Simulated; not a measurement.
# Cd4S16Ge4Li8, PBE: a self-consistent calculation at fixed positions

Program: an electronic-structure code (development build), plane waves with its own PAW datasets. The cell is a crystal's, with a point defect. It was generated, and needn't be a real material.

## Input

Lengths are in Å, energies in eV and positions fractional. Keys for the starting density, mixing and convergence are left out.

```yaml
crystal:
  lattice:
    - [8.012815, -0.027352, 0.062484]
    - [0.027217, 6.871441, 6.187785]
    - [0.075646, -6.956154, 6.278896]
  atoms:
    - { symbol: Cd, position: [0.999753, 0.112852, 0.260913] }
    - { symbol: S, position: [0.002729, 0.618859, 0.76459] }
    - { symbol: Cd, position: [0.500703, 0.502711, 0.366113] }
    - { symbol: Cd, position: [0.499202, 0.008576, 0.865757] }
    - { symbol: Ge, position: [0.504879, 0.110376, 0.277514] }
    - { symbol: Ge, position: [0.502444, 0.595855, 0.768703] }
    - { symbol: Ge, position: [0.999209, 0.531988, 0.348428] }
    - { symbol: Ge, position: [0.001659, 0.018443, 0.849656] }
    - { symbol: Li, position: [0.75789, 0.771451, 0.106376] }
    - { symbol: Li, position: [0.752737, 0.269651, 0.608962] }
    - { symbol: Li, position: [0.743686, 0.354349, 0.029751] }
    - { symbol: Li, position: [0.744702, 0.857518, 0.523635] }
    - { symbol: Li, position: [0.238602, 0.772431, 0.102776] }
    - { symbol: Li, position: [0.24201, 0.276751, 0.607] }
    - { symbol: Li, position: [0.242477, 0.358863, 0.02631] }
    - { symbol: Li, position: [0.265924, 0.855845, 0.522819] }
    - { symbol: S, position: [0.998218, 0.316107, 0.45581] }
    - { symbol: S, position: [0.999624, 0.817994, 0.953977] }
    - { symbol: S, position: [0.500069, 0.199608, 0.069545] }
    - { symbol: Cd, position: [0.498539, 0.702663, 0.568102] }
    - { symbol: S, position: [0.731667, 0.963702, 0.294174] }
    - { symbol: S, position: [0.72524, 0.460326, 0.788169] }
    - { symbol: S, position: [0.779996, 0.535654, 0.213752] }
    - { symbol: S, position: [0.776227, 0.035726, 0.707128] }
    - { symbol: S, position: [0.266989, 0.960722, 0.288894] }
    - { symbol: S, position: [0.269004, 0.463054, 0.787768] }
    - { symbol: S, position: [0.236144, 0.538014, 0.209259] }
    - { symbol: S, position: [0.222308, 0.039466, 0.707133] }
    - { symbol: S, position: [0.500736, 0.27117, 0.458861] }
    - { symbol: S, position: [0.502275, 0.765543, 0.958788] }
    - { symbol: S, position: [0.001092, 0.210631, 0.014161] }
    - { symbol: S, position: [0.992079, 0.701549, 0.514334] }
kpoints:
  mp_grid: { grid: [3, 2, 2], shift: [0.5, 0.0, 0.5] }
magnetization:
  spin_polarized: false
scf:
  occupations: { method: fermi_dirac, width: 0.0322 }
  lower_state_search: "off"
hamiltonian:
  pseudopotentials: { kind: paw }
  xc: pbe
basis:
  ecutwfc: 420
```

## Result

- Free energy: -66286.0654 eV per cell, -2071.4395 eV per atom (its zero depends on the PAW datasets)
- Energy extrapolated to zero smearing: -66286.0546 eV per cell
- Valence electrons: 256
- k-points at the start of the run: 6
- Spin: not polarised

Electrons near each atom are the smooth valence density's integral over a sphere (radii in Å: Cd 1.40, S 1.32, Ge 1.40, Li 1.40). The spheres may overlap, only waves up to 11 Å⁻¹ are summed, and the values aren't ionic charges.

| Atom | Electrons |
|---|---|
| Cd 1 | 18.73 |
| S 2 | 4.96 |
| Cd 3 | 18.82 |
| Cd 4 | 18.71 |
| Ge 5 | 13.30 |
| Ge 6 | 13.56 |
| Ge 7 | 13.41 |
| Ge 8 | 13.33 |
| Li 9 | 2.81 |
| Li 10 | 2.88 |
| Li 11 | 2.85 |
| Li 12 | 2.94 |
| Li 13 | 2.85 |
| Li 14 | 2.88 |
| Li 15 | 2.90 |
| Li 16 | 2.87 |
| S 17 | 5.37 |
| S 18 | 5.35 |
| S 19 | 5.43 |
| Cd 20 | 19.09 |
| S 21 | 5.36 |
| S 22 | 5.32 |
| S 23 | 5.42 |
| S 24 | 5.35 |
| S 25 | 5.32 |
| S 26 | 5.28 |
| S 27 | 5.36 |
| S 28 | 5.37 |
| S 29 | 5.50 |
| S 30 | 5.41 |
| S 31 | 5.39 |
| S 32 | 5.43 |

Long-wave Fourier components of the smooth valence density, as the integral over the cell of the density times exp(-iG·r), in electrons:

| h k l | d, Å | Re | Im |
|---|---|---|---|
| 0 0 1 | 9.320 | -14.3 | -7.96 |
| 0 1 0 | 9.197 | 5.41 | 3.55 |
| 1 0 0 | 8.012 | -26.0 | 0.61 |
| 0 1 -1 | 6.913 | 61.0 | -19.4 |
| 0 1 1 | 6.232 | 6.50 | -2.63 |
| 1 0 1 | 6.126 | 12.5 | -19.3 |
| 1 1 0 | 6.063 | 15.1 | -18.5 |
| 1 0 -1 | 6.027 | 11.3 | 17.8 |
| 1 -1 0 | 6.019 | 14.6 | 18.7 |
| 1 -1 1 | 5.252 | -18.6 | -3.15 |
| 1 1 -1 | 5.217 | -19.1 | 3.78 |
| 1 1 1 | 4.958 | 2.37 | 11.3 |
| 1 -1 -1 | 4.882 | 1.78 | -12.4 |
| 0 0 2 | 4.660 | -36.3 | 44.2 |

This state isn't known to be the ground state.
